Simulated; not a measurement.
# Sb4Os2, PBE: a self-consistent calculation at fixed positions

Program: an electronic-structure code (development build), plane waves with its own PAW datasets. The cell is strained, with displaced atoms. It was generated, and needn't be a real material.

## Input

Lengths are in Å, energies in eV and positions fractional. Keys for the starting density, mixing and convergence are left out.

```yaml
crystal:
  lattice:
    - [5.724374, -0.038675, -0.149517]
    - [-0.043523, 6.837276, 0.277772]
    - [-0.080828, 0.133437, 3.305121]
  atoms:
    - { symbol: Sb, position: [0.161328, 0.338816, 0.985701] }
    - { symbol: Sb, position: [0.804403, 0.673685, 0.039259] }
    - { symbol: Sb, position: [0.663892, 0.090596, 0.435774] }
    - { symbol: Sb, position: [0.32694, 0.885444, 0.423471] }
    - { symbol: Os, position: [0.031508, 0.975659, 0.042331] }
    - { symbol: Os, position: [0.49914, 0.486022, 0.553284] }
kpoints:
  mp_grid: { grid: [3, 3, 6], shift: [0.5, 0.0, 0.5] }
magnetization:
  spin_polarized: false
scf:
  occupations: { method: fermi_dirac }
  lower_state_search: "off"
hamiltonian:
  pseudopotentials: { kind: paw }
  xc: pbe
basis:
  ecutwfc: 420
```

## Result

- Free energy: -48701.2891 eV per cell, -8116.8815 eV per atom (its zero depends on the PAW datasets)
- Energy extrapolated to zero smearing: -48701.2329 eV per cell
- Valence electrons: 92
- k-points at the start of the run: 27
- Spin: not polarised

Electrons near each atom are the smooth valence density's integral over a sphere (radii in Å: Sb 1.40, Os 1.40). The spheres may overlap, only waves up to 11 Å⁻¹ are summed, and the values aren't ionic charges.

| Atom | Electrons |
|---|---|
| Sb 1 | 13.23 |
| Sb 2 | 13.32 |
| Sb 3 | 13.37 |
| Sb 4 | 13.94 |
| Os 5 | 15.53 |
| Os 6 | 14.72 |

Long-wave Fourier components of the smooth valence density, as its integral over the cell times exp(-iG·r), in electrons:

| h k l | d, Å | Re | Im |
|---|---|---|---|
| 0 1 0 | 6.820 | 7.80 | 3.02 |
| 1 0 0 | 5.719 | -1.68 | -1.98 |
| 1 -1 0 | 4.404 | 15.5 | -2.39 |
| 1 1 0 | 4.361 | 4.71 | -0.66 |
| 0 2 0 | 3.410 | 15.3 | 6.48 |
| 0 0 1 | 3.294 | 1.75 | -9.03 |
| 0 1 1 | 3.064 | 0.04 | -9.62 |
| 1 -2 0 | 2.942 | -34.7 | -4.08 |
| 1 0 -1 | 2.918 | 30.4 | 0.85 |
| 1 2 0 | 2.916 | 21.6 | 1.85 |
| 0 1 -1 | 2.877 | -8.07 | 11.8 |
| 2 0 0 | 2.859 | -2.60 | -6.05 |
| 1 0 1 | 2.795 | 32.1 | -2.91 |
| 1 -1 -1 | 2.760 | 25.1 | -7.47 |

This state isn't known to be the ground state.
